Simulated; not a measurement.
# Ce2B2, r2SCAN +U: a self-consistent calculation at fixed positions

Program: an electronic-structure code (development build), plane waves with its own PAW datasets. The cell is a known structure type with other elements put in, at an estimated volume. It was generated, and needn't be a real material.

## Input

Lengths are in Å, energies in eV and positions fractional. Keys for the starting density, mixing and convergence are left out.

```yaml
crystal:
  lattice:
    - [0.0, 2.62478781, 2.62478781]
    - [5.24957562, 0.0, 5.24957562]
    - [2.62478781, 2.62478781, 0.0]
  atoms:
    - { symbol: Ce, position: [0.5, 0.25, 0.5], spin: 1.0 }
    - { symbol: Ce, position: [0.5, 0.75, 0.5], spin: 1.0 }
    - { symbol: B, position: [0.0, 0.0, 0.0] }
    - { symbol: B, position: [0.0, 0.5, 0.0] }
kpoints:
  mp_grid: { grid: [6, 3, 6], shift: [0.0, 0.5, 0.0] }
magnetization:
  spin_polarized: true
scf:
  occupations: { method: fermi_dirac }
hamiltonian:
  pseudopotentials: { kind: paw }
  xc: r2scan
  hubbard:
    projectors: all-electron-ortho-atomic
    sites: [{ species: Ce, l: f, u_eff: 6.53 }]
basis:
  ecutwfc: 500
```

## Result

- Free energy: -13488.6941 eV per cell, -3372.1735 eV per atom (its zero depends on the PAW datasets)
- Energy extrapolated to zero smearing: -13488.6190 eV per cell
- Valence electrons: 30
- k-points at the start of the run: 56 (the crystal's symmetry wasn't imposed)
- Spin: collinear
- Total spin moment of the cell: about 3.6 μB

Electrons near each atom are the smooth valence density's integral over a sphere (radii in Å: Ce 1.40, B 1.15). The spheres may overlap, only waves up to 11 Å⁻¹ are summed, and the values aren't ionic charges. The spin moments are the program's own, from other spheres that don't overlap.

| Atom | Electrons | Spin moment, μB |
|---|---|---|
| Ce 1 | 9.55 | 1.07 |
| Ce 2 | 9.55 | 1.07 |
| B 3 | 2.68 | 0.32 |
| B 4 | 2.68 | 0.32 |

Long-wave Fourier components of the smooth valence density, as its integral over the cell times exp(-iG·r), in electrons:

| h k l | d, Å | Re | Im |
|---|---|---|---|
| 0 0 1 | 3.031 | -6.47 | 0.00 |
| 0 2 0 | 3.031 | -6.44 | 0.00 |
| 1 0 0 | 3.031 | -6.47 | 0.00 |
| 1 2 1 | 3.031 | -6.47 | 0.00 |
| 0 2 1 | 2.625 | 9.32 | 0.00 |
| 1 0 1 | 2.625 | 9.32 | 0.00 |
| 1 2 0 | 2.625 | 9.32 | 0.00 |
| 0 2 -1 | 1.856 | 2.52 | 0.00 |
| 1 0 -1 | 1.856 | 2.56 | 0.00 |
| 1 2 2 | 1.856 | 2.56 | 0.00 |
| 1 4 1 | 1.856 | 2.52 | 0.00 |
| 1 -2 0 | 1.856 | 2.52 | 0.00 |
| 2 2 1 | 1.856 | 2.56 | 0.00 |
| 1 4 0 | 1.583 | -0.06 | 0.00 |

This state isn't known to be the ground state. An open f shell has many self-consistent states, and a run often ends in a higher one.
